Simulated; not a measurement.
# N2, a composed functional: a self-consistent calculation at fixed positions

Program: an electronic-structure code (development build), plane waves with its own PAW datasets. The system is an isolated atom, molecule or cluster in a periodic box.

## Input

Lengths are in Å, energies in eV and positions fractional. Keys for the starting density, mixing and convergence are left out.

```yaml
crystal:
  lattice:
    - [11.641903, 0.0, 0.0]
    - [0.0, 11.641903, 0.0]
    - [0.0, 0.0, 11.641903]
  atoms:
    - { symbol: "N", position: [0.5, 0.5, 0.445646264], spin: 1.0 }
    - { symbol: "N", position: [0.5, 0.5, 0.554353736], spin: 1.0 }
kpoints:
  mp_grid: { grid: [1, 1, 1], shift: [0.0, 0.0, 0.0] }
magnetization:
  spin_polarized: true
scf:
  occupations: { method: fermi_dirac }
hamiltonian:
  pseudopotentials: { kind: paw }
  xc: { exchange: rpw86, correlation: vwn5 }
basis:
  ecutwfc: 420
```

## Result

- Free energy: -789.6287 eV per cell, -394.8143 eV per atom (its zero depends on the PAW datasets)
- Energy extrapolated to zero smearing: -789.6287 eV per cell
- Valence electrons: 10
- k-points at the start of the run: 1
- Spin: collinear, with every site's spin moment under 0.01 μB

Electrons near each atom are the smooth valence density's integral over a sphere (radii in Å: N 1.02). The spheres may overlap, only waves up to 11 Å⁻¹ are summed, and the values aren't ionic charges.

| Atom | Electrons |
|---|---|
| N 1 | 4.95 |
| N 2 | 4.95 |

Long-wave Fourier components of the smooth valence density, as its integral over the cell times exp(-iG·r), in electrons:

| h k l | d, Å | Re | Im |
|---|---|---|---|
| 0 0 1 | 11.642 | -9.09 | 0.00 |
| 0 1 0 | 11.642 | -9.68 | 0.00 |
| 1 0 0 | 11.642 | -9.68 | 0.00 |
| 0 1 1 | 8.232 | 8.81 | 0.00 |
| 0 1 -1 | 8.232 | 8.81 | 0.00 |
| 1 0 1 | 8.232 | 8.81 | 0.00 |
| 1 0 -1 | 8.232 | 8.81 | 0.00 |
| 1 1 0 | 8.232 | 9.38 | 0.00 |
| 1 -1 0 | 8.232 | 9.38 | 0.00 |
| 1 1 1 | 6.721 | -8.54 | 0.00 |
| 1 1 -1 | 6.721 | -8.54 | 0.00 |
| 1 -1 1 | 6.721 | -8.54 | 0.00 |
| 1 -1 -1 | 6.721 | -8.54 | 0.00 |
| 0 0 2 | 5.821 | 6.74 | 0.00 |

This state isn't known to be the ground state.
